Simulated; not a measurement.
# CH4, r2SCAN: a self-consistent calculation at fixed positions

Program: an electronic-structure code (development build), plane waves with its own PAW datasets. The system is an isolated atom, molecule or cluster in a periodic box.

## Input

Lengths are in Å, energies in eV and positions fractional. Keys for the starting density, mixing and convergence are left out.

```yaml
crystal:
  lattice:
    - [10.788703, 0.0, 0.0]
    - [0.0, 10.047071, 0.0]
    - [0.0, 0.0, 10.67411]
  atoms:
    - { symbol: C, position: [0.491356742, 0.50510727, 0.506548372], spin: 1.0 }
    - { symbol: H, position: [0.573456799, 0.467124617, 0.545652195], spin: 0.0 }
    - { symbol: H, position: [0.508589097, 0.56376252, 0.423321425], spin: 0.0 }
    - { symbol: H, position: [0.426543201, 0.430917748, 0.480697258], spin: 0.0 }
    - { symbol: H, position: [0.444951546, 0.569082252, 0.576678575], spin: 0.0 }
kpoints:
  mp_grid: { grid: [1, 1, 1], shift: [0.0, 0.0, 0.0] }
magnetization:
  spin_polarized: true
scf:
  occupations: { method: gaussian, width: 0.0234 }
hamiltonian:
  pseudopotentials: { kind: paw }
  xc: r2scan
basis:
  ecutwfc: 500
total_charge: 1
```

## Result

- Free energy: -304.7755 eV per cell, -60.9551 eV per atom (its zero depends on the PAW datasets)
- Energy extrapolated to zero smearing: -304.7755 eV per cell
- Valence electrons: 7
- k-points at the start of the run: 1
- Spin: collinear
- Total spin moment of the cell: about 1.0 μB

Electrons near each atom are the smooth valence density's integral over a sphere (radii in Å: C 1.06, H 0.66). The spheres may overlap, only waves up to 11 Å⁻¹ are summed, and the values aren't ionic charges. The spin moments are the program's own, from other spheres that don't overlap.

| Atom | Electrons | Spin moment, μB |
|---|---|---|
| C 1 | 4.46 | 0.11 |
| H 2 | 0.86 | 0.04 |
| H 3 | 0.82 | 0.04 |
| H 4 | 0.80 | 0.09 |
| H 5 | 0.72 | 0.12 |

Long-wave Fourier components of the smooth valence density, as its integral over the cell times exp(-iG·r), in electrons:

| h k l | d, Å | Re | Im |
|---|---|---|---|
| 1 0 0 | 10.789 | -6.56 | -0.38 |
| 0 0 1 | 10.674 | -6.56 | 0.26 |
| 0 1 0 | 10.047 | -6.57 | 0.26 |
| 1 0 1 | 7.588 | 6.16 | 0.14 |
| 1 0 -1 | 7.588 | 6.15 | 0.58 |
| 1 1 0 | 7.353 | 6.17 | 0.07 |
| 1 -1 0 | 7.353 | 6.15 | 0.61 |
| 0 1 1 | 7.316 | 6.17 | -0.45 |
| 0 1 -1 | 7.316 | 6.14 | 0.05 |
| 1 1 1 | 6.055 | -5.80 | 0.18 |
| 1 1 -1 | 6.055 | -5.76 | -0.38 |
| 1 -1 1 | 6.055 | -5.76 | -0.39 |
| 1 -1 -1 | 6.055 | -5.79 | -0.68 |
| 2 0 0 | 5.394 | 5.41 | 0.66 |

This state isn't known to be the ground state.
